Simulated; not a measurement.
# Nb2S4Y2Mo2O6, PBE: a self-consistent calculation at fixed positions

Program: an electronic-structure code (development build), plane waves with its own PAW datasets. The cell is a stack of two films. It was generated, and needn't be a real material.

## Input

Lengths are in Å, energies in eV and positions fractional. Keys for the starting density, mixing and convergence are left out.

```yaml
crystal:
  lattice:
    - [14.519949, -0.001352, -0.162141]
    - [-0.149804, -3.342953, 0.003682]
    - [-0.075941, -0.003986, 6.90016]
  atoms:
    - { symbol: Nb, position: [0.336345, 0.59869, 0.283644] }
    - { symbol: Nb, position: [0.831163, 0.382104, 0.198847] }
    - { symbol: S, position: [0.404151, 0.157294, 0.070351] }
    - { symbol: S, position: [0.233741, 0.078232, 0.159367] }
    - { symbol: S, position: [0.922904, 0.896613, 0.322169] }
    - { symbol: S, position: [0.757523, 0.821601, 0.414227] }
    - { symbol: "Y", position: [0.613792, 0.134801, 0.863557] }
    - { symbol: "Y", position: [0.101036, 0.129805, 0.85208] }
    - { symbol: Mo, position: [0.860862, 0.657498, 0.729958] }
    - { symbol: Mo, position: [0.359986, 0.113622, 0.593096] }
    - { symbol: O, position: [0.857486, 0.101207, 0.846812] }
    - { symbol: O, position: [0.356339, 0.126728, 0.851038] }
    - { symbol: O, position: [0.695364, 0.614075, 0.738743] }
    - { symbol: O, position: [0.1897, 0.15714, 0.613154] }
    - { symbol: O, position: [0.021096, 0.647855, 0.753343] }
    - { symbol: O, position: [0.522134, 0.153671, 0.6228] }
kpoints:
  mp_grid: { grid: [2, 5, 3], shift: [0.0, 0.5, 0.5] }
magnetization:
  spin_polarized: false
scf:
  occupations: { method: fermi_dirac }
  lower_state_search: "off"
hamiltonian:
  pseudopotentials: { kind: paw }
  xc: pbe
basis:
  ecutwfc: 420
```

## Result

- Free energy: -33725.1983 eV per cell, -2107.8249 eV per atom (its zero depends on the PAW datasets)
- Energy extrapolated to zero smearing: -33725.0146 eV per cell
- Valence electrons: 136
- k-points at the start of the run: 16
- Spin: not polarised

Electrons near each atom are the smooth valence density's integral over a sphere (radii in Å: Nb 1.40, S 1.32, Y 1.40, Mo 1.40, O 0.95). The spheres may overlap, only waves up to 11 Å⁻¹ are summed, and the values aren't ionic charges.

| Atom | Electrons |
|---|---|
| Nb 1 | 11.61 |
| Nb 2 | 11.56 |
| S 3 | 5.97 |
| S 4 | 5.51 |
| S 5 | 5.55 |
| S 6 | 5.35 |
| Y 7 | 9.04 |
| Y 8 | 9.17 |
| Mo 9 | 13.14 |
| Mo 10 | 12.74 |
| O 11 | 5.86 |
| O 12 | 5.87 |
| O 13 | 5.59 |
| O 14 | 5.48 |
| O 15 | 5.66 |
| O 16 | 5.49 |

Long-wave Fourier components of the smooth valence density, as its integral over the cell times exp(-iG·r), in electrons:

| h k l | d, Å | Re | Im |
|---|---|---|---|
| 1 0 0 | 14.503 | 1.68 | 0.26 |
| 2 0 0 | 7.251 | -17.3 | 34.7 |
| 0 0 1 | 6.899 | -1.06 | 26.2 |
| 1 0 -1 | 6.284 | 12.1 | 1.72 |
| 1 0 1 | 6.177 | -1.37 | 7.55 |
| 2 0 -1 | 5.054 | -13.6 | -19.8 |
| 2 0 1 | 4.944 | 19.9 | 5.15 |
| 3 0 0 | 4.834 | 1.07 | -1.92 |
| 3 0 -1 | 4.001 | -4.61 | 0.03 |
| 3 0 1 | 3.918 | 0.30 | 0.84 |
| 4 0 0 | 3.626 | -32.4 | -19.1 |
| 0 0 2 | 3.449 | -32.9 | -0.70 |
| 1 0 -2 | 3.373 | -4.57 | -19.2 |
| 0 1 0 | 3.343 | 12.0 | -14.2 |

This state isn't known to be the ground state.
